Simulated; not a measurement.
# Gd2Ir3, PBE: a self-consistent calculation at fixed positions

Program: an electronic-structure code (development build), plane waves with its own PAW datasets. The cell is a crystal's, with a point defect. It was generated, and needn't be a real material.

## Input

Lengths are in Å, energies in eV and positions fractional. Keys for the starting density, mixing and convergence are left out.

```yaml
crystal:
  lattice:
    - [-0.004422, 3.884765, 3.880004]
    - [3.88181, -0.002466, 3.878048]
    - [3.886562, 3.887561, -0.007218]
  atoms:
    - { symbol: Gd, position: [0.966298, 0.004786, 0.014081] }
    - { symbol: Gd, position: [0.252694, 0.215372, 0.21122] }
    - { symbol: Ir, position: [0.660962, 0.581309, 0.631202] }
    - { symbol: Ir, position: [0.642555, 0.602943, 0.092662] }
    - { symbol: Ir, position: [0.635757, 0.106161, 0.588642] }
kpoints:
  mp_grid: { grid: [4, 4, 4], shift: [0.5, 0.0, 0.5] }
magnetization:
  spin_polarized: false
scf:
  occupations: { method: fermi_dirac }
  lower_state_search: "off"
hamiltonian:
  pseudopotentials: { kind: paw }
  xc: pbe
basis:
  ecutwfc: 420
```

## Result

- Free energy: -54457.7732 eV per cell, -10891.5546 eV per atom (its zero depends on the PAW datasets)
- Energy extrapolated to zero smearing: -54456.9191 eV per cell
- Valence electrons: 87
- k-points at the start of the run: 32
- Spin: not polarised

Electrons near each atom are the smooth valence density's integral over a sphere (radii in Å: Gd 1.40, Ir 1.40). The spheres may overlap, only waves up to 11 Å⁻¹ are summed, and the values aren't ionic charges.

| Atom | Electrons |
|---|---|
| Gd 1 | 15.91 |
| Gd 2 | 15.85 |
| Ir 3 | 15.85 |
| Ir 4 | 15.87 |
| Ir 5 | 15.83 |

Long-wave Fourier components of the smooth valence density, as its integral over the cell times exp(-iG·r), in electrons:

| h k l | d, Å | Re | Im |
|---|---|---|---|
| 0 0 1 | 4.492 | 7.70 | -5.02 |
| 1 0 0 | 4.488 | -10.9 | 20.8 |
| 0 1 0 | 4.485 | 4.85 | -7.50 |
| 1 1 1 | 4.481 | 3.59 | 0.16 |
| 1 0 1 | 3.887 | -2.15 | -12.9 |
| 0 1 1 | 3.886 | -4.13 | 3.87 |
| 1 1 0 | 3.883 | 0.38 | -12.3 |
| 1 0 -1 | 2.750 | 27.4 | -1.07 |
| 0 1 -1 | 2.749 | 10.1 | 4.72 |
| 1 1 2 | 2.749 | 7.85 | 7.11 |
| 1 -1 0 | 2.748 | 26.5 | -4.72 |
| 2 1 1 | 2.745 | 26.9 | 11.9 |
| 1 2 1 | 2.744 | 8.77 | 3.79 |
| 1 0 2 | 2.345 | 17.2 | 24.3 |

This state isn't known to be the ground state.
